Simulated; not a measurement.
# S4Na6Au2, r2SCAN with spin-orbit coupling: a self-consistent calculation at fixed positions

Program: an electronic-structure code (development build), plane waves with its own PAW datasets. The cell matches entry 1510251 of the Crystallography Open Database, at 1.048 times its volume per atom.

## Input

Lengths are in Å, energies in eV and positions fractional. Keys for the starting density, mixing and convergence are left out.

```yaml
crystal:
  lattice:
    - [3.871448, 2.235181, 5.644736]
    - [-3.871448, 2.235181, 5.644736]
    - [0.0, -4.470362, 5.644736]
  atoms:
    - { symbol: S, position: [0.138, 0.138, 0.138] }
    - { symbol: S, position: [0.362, 0.362, 0.362] }
    - { symbol: S, position: [0.862, 0.862, 0.862] }
    - { symbol: S, position: [0.638, 0.638, 0.638] }
    - { symbol: Na, position: [0.97, 0.53, 0.25] }
    - { symbol: Na, position: [0.25, 0.97, 0.53] }
    - { symbol: Na, position: [0.53, 0.25, 0.97] }
    - { symbol: Na, position: [0.03, 0.47, 0.75] }
    - { symbol: Na, position: [0.75, 0.03, 0.47] }
    - { symbol: Na, position: [0.47, 0.75, 0.03] }
    - { symbol: Au, position: [0.0, 0.0, 0.0] }
    - { symbol: Au, position: [0.5, 0.5, 0.5] }
kpoints:
  mp_grid: { grid: [3, 3, 3], shift: [0.5, 0.5, 0.5] }
magnetization:
  noncollinear: true
  spin_orbit: true
scf:
  occupations: { method: fermi_dirac }
hamiltonian:
  pseudopotentials: { kind: paw_fr }
  xc: r2scan
basis:
  ecutwfc: 500
```

## Result

- Free energy: -38843.0476 eV per cell, -3236.9206 eV per atom (its zero depends on the PAW datasets)
- Energy extrapolated to zero smearing: -38843.0476 eV per cell
- Valence electrons: 116
- k-points at the start of the run: 6
- Spin: spinor wavefunctions, with every site's spin moment under 0.01 μB

Electrons near each atom are the smooth valence density's integral over a sphere (radii in Å: S 1.32, Na 1.40, Au 1.40). The spheres may overlap, only waves up to 11 Å⁻¹ are summed, and the values aren't ionic charges.

| Atom | Electrons |
|---|---|
| S 1 | 5.37 |
| S 2 | 5.37 |
| S 3 | 5.37 |
| S 4 | 5.37 |
| Na 5 | 8.24 |
| Na 6 | 8.24 |
| Na 7 | 8.24 |
| Na 8 | 8.24 |
| Na 9 | 8.24 |
| Na 10 | 8.24 |
| Au 11 | 17.96 |
| Au 12 | 17.96 |

Long-wave Fourier components of the smooth valence density, as its integral over the cell times exp(-iG·r), in electrons:

| h k l | d, Å | Re | Im |
|---|---|---|---|
| 1 1 0 | 5.257 | 19.2 | 0.00 |
| 0 1 1 | 5.257 | 19.2 | 0.00 |
| 1 0 1 | 5.257 | 19.2 | 0.00 |
| 1 -1 0 | 3.871 | 24.2 | 0.00 |
| 0 1 -1 | 3.871 | 24.2 | 0.00 |
| 1 0 -1 | 3.871 | 24.2 | 0.00 |
| 1 2 1 | 3.580 | 22.4 | 0.00 |
| 2 1 1 | 3.580 | 22.4 | 0.00 |
| 1 1 2 | 3.580 | 22.4 | 0.00 |
| 0 2 1 | 3.193 | -31.8 | 0.00 |
| 1 2 0 | 3.193 | 31.8 | 0.00 |
| 2 0 1 | 3.193 | 31.8 | 0.00 |
| 2 1 0 | 3.193 | -31.8 | 0.00 |
| 0 1 2 | 3.193 | 31.8 | 0.00 |

This state isn't known to be the ground state.
